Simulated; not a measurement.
# Nb4Y2, a composed functional: a self-consistent calculation at fixed positions

Program: an electronic-structure code (development build), plane waves with its own PAW datasets. The cell is a known structure type with other elements put in, at an estimated volume. It was generated, and needn't be a real material.

## Input

Lengths are in Å, energies in eV and positions fractional. Keys for the starting density, mixing and convergence are left out.

```yaml
crystal:
  lattice:
    - [-2.33862761, 3.76866548, 3.84344785]
    - [4.67725521, 0.0, 0.0]
    - [2.33862761, 3.76866548, -3.84344785]
  atoms:
    - { symbol: Nb, position: [0.21, 0.159, 0.892] }
    - { symbol: Nb, position: [0.608, 0.159, 0.29] }
    - { symbol: Nb, position: [0.79, 0.841, 0.108] }
    - { symbol: Nb, position: [0.392, 0.841, 0.71] }
    - { symbol: "Y", position: [0.797, 0.547, 0.703] }
    - { symbol: "Y", position: [0.203, 0.453, 0.297] }
kpoints:
  mp_grid: { grid: [4, 5, 4], shift: [0.0, 0.5, 0.0] }
magnetization:
  spin_polarized: false
scf:
  occupations: { method: gaussian, width: 0.012 }
  lower_state_search: "off"
hamiltonian:
  pseudopotentials: { kind: paw }
  xc:
    exchange: { pbe: { weight: 1.0, kappa: 1.201, mu: 0.1877 } }
    correlation: pbe
basis:
  ecutwfc: 420
```

## Result

- Free energy: -25801.8574 eV per cell, -4300.3096 eV per atom (its zero depends on the PAW datasets)
- Energy extrapolated to zero smearing: -25801.8569 eV per cell
- Valence electrons: 74
- k-points at the start of the run: 27
- Spin: not polarised

Electrons near each atom are the smooth valence density's integral over a sphere (radii in Å: Nb 1.40, Y 1.40). The spheres may overlap, only waves up to 11 Å⁻¹ are summed, and the values aren't ionic charges.

| Atom | Electrons |
|---|---|
| Nb 1 | 11.52 |
| Nb 2 | 11.52 |
| Nb 3 | 11.52 |
| Nb 4 | 11.52 |
| Y 5 | 8.92 |
| Y 6 | 8.92 |

Long-wave Fourier components of the smooth valence density, as its integral over the cell times exp(-iG·r), in electrons:

| h k l | d, Å | Re | Im |
|---|---|---|---|
| 0 0 1 | 5.382 | 6.15 | 0.00 |
| 1 0 0 | 5.382 | -6.15 | 0.00 |
| 1 -1 -1 | 3.996 | 5.85 | 0.00 |
| 0 1 0 | 3.996 | 5.85 | 0.00 |
| 1 0 -1 | 3.843 | -3.05 | 0.00 |
| 1 0 1 | 3.769 | 13.9 | 0.00 |
| 0 1 -1 | 2.763 | 12.3 | 0.00 |
| 1 1 0 | 2.763 | -12.3 | 0.00 |
| 1 -1 -2 | 2.763 | 12.3 | 0.00 |
| 2 -1 -1 | 2.763 | -12.3 | 0.00 |
| 0 1 2 | 2.742 | 19.5 | 0.00 |
| 1 1 1 | 2.742 | 19.5 | 0.00 |
| 1 -1 1 | 2.742 | 19.5 | 0.00 |
| 2 -1 0 | 2.742 | 19.5 | 0.00 |

This state isn't known to be the ground state.
